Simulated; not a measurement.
# P2Ir2Ba, r2SCAN +U with spin-orbit coupling: a self-consistent calculation at fixed positions

Program: an electronic-structure code (development build), plane waves with its own PAW datasets. The cell is strained, with displaced atoms. It was generated, and needn't be a real material.

## Input

Lengths are in Å, energies in eV and positions fractional. Keys for the starting density, mixing and convergence are left out.

```yaml
crystal:
  lattice:
    - [-0.06146, 3.935318, -0.087752]
    - [3.811212, -0.06146, 0.003304]
    - [1.869612, 2.076718, -6.149216]
  atoms:
    - { symbol: P, position: [0.375656, 0.373237, 0.279818] }
    - { symbol: P, position: [0.648916, 0.668679, 0.741263] }
    - { symbol: Ir, position: [0.741094, 0.258421, 0.505939], spin: 1, spin_axis: [0.2768, 0.30746, -0.91041] }
    - { symbol: Ir, position: [0.304192, 0.79313, 0.458746], spin: 1, spin_axis: [0.2768, 0.30746, -0.91041] }
    - { symbol: Ba, position: [0.001699, 0.009702, 0.963546] }
kpoints:
  mp_grid: { grid: [5, 5, 3], shift: [0.5, 0.5, 0.0] }
magnetization:
  noncollinear: true
  spin_orbit: true
scf:
  occupations: { method: fermi_dirac }
hamiltonian:
  pseudopotentials: { kind: paw_fr }
  xc: r2scan
  hubbard:
    projectors: all-electron-ortho-atomic
    sites: [{ species: Ir, l: d, u: 2.78, j: 0.94 }]
basis:
  ecutwfc: 500
```

## Result

- Free energy: -31317.3144 eV per cell, -6263.4629 eV per atom (its zero depends on the PAW datasets)
- Energy extrapolated to zero smearing: -31317.2701 eV per cell
- Valence electrons: 54
- k-points at the start of the run: 75
- Spin: spinor wavefunctions, with every site's spin moment under 0.01 μB

Electrons near each atom are the smooth valence density's integral over a sphere (radii in Å: P 1.39, Ir 1.40, Ba 1.40). The spheres may overlap, only waves up to 11 Å⁻¹ are summed, and the values aren't ionic charges.

| Atom | Electrons |
|---|---|
| P 1 | 5.47 |
| P 2 | 4.91 |
| Ir 3 | 16.38 |
| Ir 4 | 16.49 |
| Ba 5 | 7.50 |

Eigenvalues of the Hubbard occupation matrices (spin and orbital together):

- Ir 3 5d: 0.72 0.72 0.77 0.77 0.81 0.82 0.88 0.88 0.89 0.89
- Ir 4 5d: 0.72 0.72 0.79 0.79 0.82 0.82 0.87 0.87 0.90 0.90

Long-wave Fourier components of the smooth valence density, as the integral over the cell of the density times exp(-iG·r), in electrons:

| h k l | d, Å | Re | Im |
|---|---|---|---|
| 0 0 1 | 6.102 | -22.9 | -1.49 |
| 1 0 1 | 3.792 | 2.48 | 1.55 |
| 1 0 0 | 3.693 | -3.23 | 0.89 |
| 0 1 0 | 3.637 | 4.20 | -0.25 |
| 0 1 1 | 3.636 | 1.93 | 1.42 |
| 0 0 2 | 3.051 | 18.4 | 6.34 |
| 1 0 2 | 2.893 | 7.34 | 0.98 |
| 0 1 -1 | 2.782 | 0.66 | 0.33 |
| 1 -1 0 | 2.780 | -12.5 | -0.05 |
| 0 1 2 | 2.780 | 1.29 | 0.30 |
| 1 0 -1 | 2.765 | 11.2 | -2.27 |
| 1 1 1 | 2.693 | -12.0 | 3.04 |
| 1 -1 1 | 2.561 | 18.5 | 2.85 |
| 1 -1 -1 | 2.499 | 17.9 | -1.83 |

This state isn't known to be the ground state.
